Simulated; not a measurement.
# KCu2Se2, PBE: a self-consistent calculation at fixed positions

Program: an electronic-structure code (development build), plane waves with its own PAW datasets. The cell matches entry 1533603 of the Crystallography Open Database, at 1.003 times its volume per atom.

## Input

Lengths are in Å, energies in eV and positions fractional. Keys for the starting density, mixing and convergence are left out.

```yaml
crystal:
  lattice:
    - [-2.829701, 2.843715, 0.0]
    - [2.829701, 0.0, 6.828019]
    - [2.829701, 2.843715, 0.0]
  atoms:
    - { symbol: K, position: [0.5, 0.0, 0.5] }
    - { symbol: Cu, position: [0.25, 0.5, 0.25] }
    - { symbol: Cu, position: [0.75, 0.5, 0.75] }
    - { symbol: Se, position: [0.1428, 0.2856, 0.8572] }
    - { symbol: Se, position: [0.8572, 0.7144, 0.1428] }
kpoints:
  mp_grid: { grid: [5, 3, 5], shift: [0.0, 0.0, 0.0] }
magnetization:
  spin_polarized: true
  magnetic_field: 170.76
scf:
  occupations: { method: gaussian, width: 0.1227 }
hamiltonian:
  pseudopotentials: { kind: paw }
  xc: pbe
basis:
  ecutwfc: 420
```

## Result

- Free energy: -25728.9925 eV per cell, -5145.7985 eV per atom (its zero depends on the PAW datasets)
- Energy extrapolated to zero smearing: -25728.9815 eV per cell
- Valence electrons: 79
- k-points at the start of the run: 24
- Spin: collinear
- Total spin moment of the cell: about 0.0 μB

Electrons near each atom are the smooth valence density's integral over a sphere (radii in Å: K 1.40, Cu 1.40, Se 1.40). The spheres may overlap, only waves up to 11 Å⁻¹ are summed, and the values aren't ionic charges. The spin moments are the program's own, from other spheres that don't overlap.

| Atom | Electrons | Spin moment, μB |
|---|---|---|
| K 1 | 7.74 | 0.00 |
| Cu 2 | 18.51 | 0.01 |
| Cu 3 | 18.51 | 0.01 |
| Se 4 | 15.08 | 0.01 |
| Se 5 | 15.08 | 0.01 |

Long-wave Fourier components of the smooth valence density, as its integral over the cell times exp(-iG·r), in electrons:

| h k l | d, Å | Re | Im |
|---|---|---|---|
| 0 1 0 | 6.828 | -34.6 | 0.00 |
| 0 0 1 | 3.849 | 9.54 | 0.00 |
| 0 1 1 | 3.849 | 9.54 | 0.00 |
| 1 0 0 | 3.849 | 9.54 | 0.00 |
| 1 -1 0 | 3.849 | 9.54 | 0.00 |
| 0 2 0 | 3.414 | 15.0 | 0.00 |
| 0 1 -1 | 3.010 | -24.6 | 0.00 |
| 0 2 1 | 3.010 | -24.6 | 0.00 |
| 1 1 0 | 3.010 | -24.6 | 0.00 |
| 1 -2 0 | 3.010 | -24.6 | 0.00 |
| 1 0 1 | 2.844 | -2.56 | 0.00 |
| 1 -1 -1 | 2.830 | -2.59 | 0.00 |
| 1 1 1 | 2.625 | 27.3 | 0.00 |
| 1 -1 1 | 2.625 | 27.3 | 0.00 |

This state isn't known to be the ground state.
